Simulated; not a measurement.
# H4, LDA with spin-orbit coupling: a self-consistent calculation at fixed positions

Program: an electronic-structure code (development build), plane waves with its own PAW datasets. The cell is a known structure type with other elements put in, at an estimated volume, with no exact symmetry. It was generated, and needn't be a real material.

## Input

Lengths are in Å, energies in eV and positions fractional. Keys for the starting density, mixing and convergence are left out.

```yaml
crystal:
  lattice:
    - [1.06492925, 1.84181946, -0.00618356]
    - [-1.05998927, 1.83896792, -0.0062956]
    - [0.00036035, -0.02333217, 6.81109093]
  atoms:
    - { symbol: H, position: [0.029856, 0.016654, 0.003026] }
    - { symbol: H, position: [0.023358, 0.947973, 0.494313] }
    - { symbol: H, position: [0.336309, 0.33854, 0.753038] }
    - { symbol: H, position: [0.702201, 0.655253, 0.248103] }
kpoints:
  mp_grid: { grid: [9, 9, 3], shift: [0.0, 0.0, 0.0] }
magnetization:
  noncollinear: true
  spin_orbit: true
scf:
  occupations: { method: fermi_dirac, width: 0.0282 }
hamiltonian:
  pseudopotentials: { kind: paw_fr }
  xc: lda
basis:
  ecutwfc: 420
```

## Result

- Free energy: -56.2880 eV per cell, -14.0720 eV per atom (its zero depends on the PAW datasets)
- Energy extrapolated to zero smearing: -56.2863 eV per cell
- Valence electrons: 4
- k-points at the start of the run: 122
- Spin: spinor wavefunctions, with every site's spin moment under 0.01 μB

Electrons near each atom are the smooth valence density's integral over a sphere (radii in Å: H 0.66). The spheres may overlap, only waves up to 11 Å⁻¹ are summed, and the values aren't ionic charges.

| Atom | Electrons |
|---|---|
| H 1 | 0.40 |
| H 2 | 0.40 |
| H 3 | 0.40 |
| H 4 | 0.40 |

Long-wave Fourier components of the smooth valence density, as its integral over the cell times exp(-iG·r), in electrons:

| h k l | d, Å | Re | Im |
|---|---|---|---|
| 0 0 1 | 6.811 | 0.03 | -0.05 |
| 0 0 2 | 3.405 | 0.00 | 0.04 |
| 0 0 3 | 2.270 | -0.04 | -0.07 |
| 1 0 0 | 1.842 | 0.28 | -0.05 |
| 1 1 0 | 1.840 | 0.20 | 0.00 |
| 0 1 0 | 1.838 | 0.20 | 0.05 |
| 1 0 -1 | 1.780 | -0.40 | 0.05 |
| 1 1 -1 | 1.780 | 0.35 | -0.13 |
| 1 0 1 | 1.777 | 0.39 | -0.07 |
| 0 1 -1 | 1.776 | -0.36 | -0.09 |
| 1 1 1 | 1.774 | -0.37 | -0.08 |
| 0 1 1 | 1.773 | 0.37 | -0.10 |
| 0 0 4 | 1.703 | 0.78 | 0.01 |
| 1 1 -2 | 1.624 | 0.54 | -0.04 |

This state isn't known to be the ground state.
